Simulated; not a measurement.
# Ca2Cl2F2, PBE: a self-consistent calculation at fixed positions

Program: an electronic-structure code (development build), plane waves with its own PAW datasets. The cell is a known structure type with other elements put in, then strained and with its atoms displaced. It was generated, and needn't be a real material.

## Input

Lengths are in Å, energies in eV and positions fractional. Keys for the starting density, mixing and convergence are left out.

```yaml
crystal:
  lattice:
    - [3.922938, -0.03249, -0.016852]
    - [-0.03249, 4.03321, -0.05564]
    - [-0.029507, -0.097419, 6.596521]
  atoms:
    - { symbol: Ca, position: [0.263912, 0.258638, 0.203601] }
    - { symbol: Ca, position: [0.742248, 0.76396, 0.807047] }
    - { symbol: Cl, position: [0.261895, 0.247237, 0.648426] }
    - { symbol: Cl, position: [0.755232, 0.75031, 0.377606] }
    - { symbol: F, position: [0.758777, 0.236886, 0.996975] }
    - { symbol: F, position: [0.241913, 0.766373, 0.006365] }
kpoints:
  mp_grid: { grid: [5, 5, 3], shift: [0.5, 0.5, 0.5] }
magnetization:
  spin_polarized: false
scf:
  occupations: { method: fermi_dirac }
  lower_state_search: "off"
hamiltonian:
  pseudopotentials: { kind: paw }
  xc: pbe
basis:
  ecutwfc: 420
```

## Result

- Free energy: -7422.7325 eV per cell, -1237.1221 eV per atom (its zero depends on the PAW datasets)
- Energy extrapolated to zero smearing: -7422.7325 eV per cell
- Valence electrons: 48
- k-points at the start of the run: 38
- Spin: not polarised

Electrons near each atom are the smooth valence density's integral over a sphere (radii in Å: Ca 1.40, Cl 1.28, F 0.96). The spheres may overlap, only waves up to 11 Å⁻¹ are summed, and the values aren't ionic charges.

| Atom | Electrons |
|---|---|
| Ca 1 | 8.38 |
| Ca 2 | 8.44 |
| Cl 3 | 6.27 |
| Cl 4 | 6.26 |
| F 5 | 6.73 |
| F 6 | 6.73 |

Long-wave Fourier components of the smooth valence density, as its integral over the cell times exp(-iG·r), in electrons:

| h k l | d, Å | Re | Im |
|---|---|---|---|
| 0 0 1 | 6.594 | 10.8 | 0.37 |
| 0 1 0 | 4.032 | 1.48 | -0.02 |
| 1 0 0 | 3.922 | -0.48 | 0.03 |
| 0 1 -1 | 3.484 | 6.21 | -1.03 |
| 0 1 1 | 3.397 | -3.88 | 0.73 |
| 1 0 -1 | 3.385 | 6.20 | 0.01 |
| 1 0 1 | 3.358 | -5.27 | -0.23 |
| 0 0 2 | 3.297 | 0.96 | 0.57 |
| 1 -1 0 | 2.835 | 6.55 | 0.06 |
| 1 1 0 | 2.788 | -6.23 | 1.11 |
| 1 -1 1 | 2.617 | -11.3 | 0.60 |
| 1 1 -1 | 2.593 | 10.2 | 0.34 |
| 1 -1 -1 | 2.592 | -9.85 | 0.07 |
| 0 1 -2 | 2.589 | 11.6 | 0.91 |

This state isn't known to be the ground state.
